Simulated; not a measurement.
# Ag6Sb2, a composed functional: a self-consistent calculation at fixed positions

Program: an electronic-structure code (development build), plane waves with its own PAW datasets. The cell is a known structure type with other elements put in, at an estimated volume, with no exact symmetry. It was generated, and needn't be a real material.

## Input

Lengths are in Å, energies in eV and positions fractional. Keys for the starting density, mixing and convergence are left out.

```yaml
crystal:
  lattice:
    - [6.08048521, 0.03694405, -0.02143389]
    - [0.0299136, 4.89852997, -0.0102918]
    - [-0.01875022, -0.0111198, 5.2929799]
  atoms:
    - { symbol: Ag, position: [0.258633, 0.005662, 0.836962] }
    - { symbol: Ag, position: [0.757686, 0.000243, 0.841913] }
    - { symbol: Ag, position: [0.755008, 0.493203, 0.171249] }
    - { symbol: Ag, position: [0.249778, 0.50763, 0.155993] }
    - { symbol: Sb, position: [0.991891, 0.017279, 0.321605] }
    - { symbol: Sb, position: [0.49875, 0.492432, 0.663887] }
    - { symbol: Ag, position: [0.998913, 0.497807, 0.674537] }
    - { symbol: Ag, position: [0.500563, 0.003877, 0.322787] }
kpoints:
  mp_grid: { grid: [3, 4, 4], shift: [0.5, 0.5, 0.0] }
magnetization:
  spin_polarized: false
scf:
  occupations: { method: gaussian, width: 0.0257 }
  lower_state_search: "off"
hamiltonian:
  pseudopotentials: { kind: paw }
  xc: { exchange: { rpw86: 0.8, pbe: 0.2 }, correlation: pbe }
basis:
  ecutwfc: 420
```

## Result

- Free energy: -58813.2912 eV per cell, -7351.6614 eV per atom (its zero depends on the PAW datasets)
- Energy extrapolated to zero smearing: -58813.2912 eV per cell
- Valence electrons: 144
- k-points at the start of the run: 24
- Spin: not polarised

Electrons near each atom are the smooth valence density's integral over a sphere (radii in Å: Ag 1.40, Sb 1.40). The spheres may overlap, only waves up to 11 Å⁻¹ are summed, and the values aren't ionic charges.

| Atom | Electrons |
|---|---|
| Ag 1 | 18.04 |
| Ag 2 | 18.04 |
| Ag 3 | 18.06 |
| Ag 4 | 18.04 |
| Sb 5 | 13.09 |
| Sb 6 | 13.08 |
| Ag 7 | 18.03 |
| Ag 8 | 18.03 |

Long-wave Fourier components of the smooth valence density, as its integral over the cell times exp(-iG·r), in electrons:

| h k l | d, Å | Re | Im |
|---|---|---|---|
| 1 0 0 | 6.080 | 0.44 | 0.72 |
| 0 0 1 | 5.293 | 8.07 | -0.96 |
| 0 1 0 | 4.898 | -0.04 | -2.99 |
| 1 0 -1 | 4.006 | -0.64 | -8.21 |
| 1 0 1 | 3.978 | 2.35 | 6.02 |
| 1 1 0 | 3.837 | -7.89 | 0.11 |
| 1 -1 0 | 3.792 | -9.64 | 1.05 |
| 0 1 -1 | 3.602 | 1.77 | -4.30 |
| 0 1 1 | 3.588 | 1.30 | 5.85 |
| 1 1 -1 | 3.118 | 3.93 | 2.74 |
| 1 1 1 | 3.095 | 2.31 | -0.03 |
| 1 -1 -1 | 3.084 | 1.51 | -0.43 |
| 1 -1 1 | 3.081 | 3.28 | 2.51 |
| 2 0 0 | 3.040 | -7.47 | 4.52 |

This state isn't known to be the ground state.
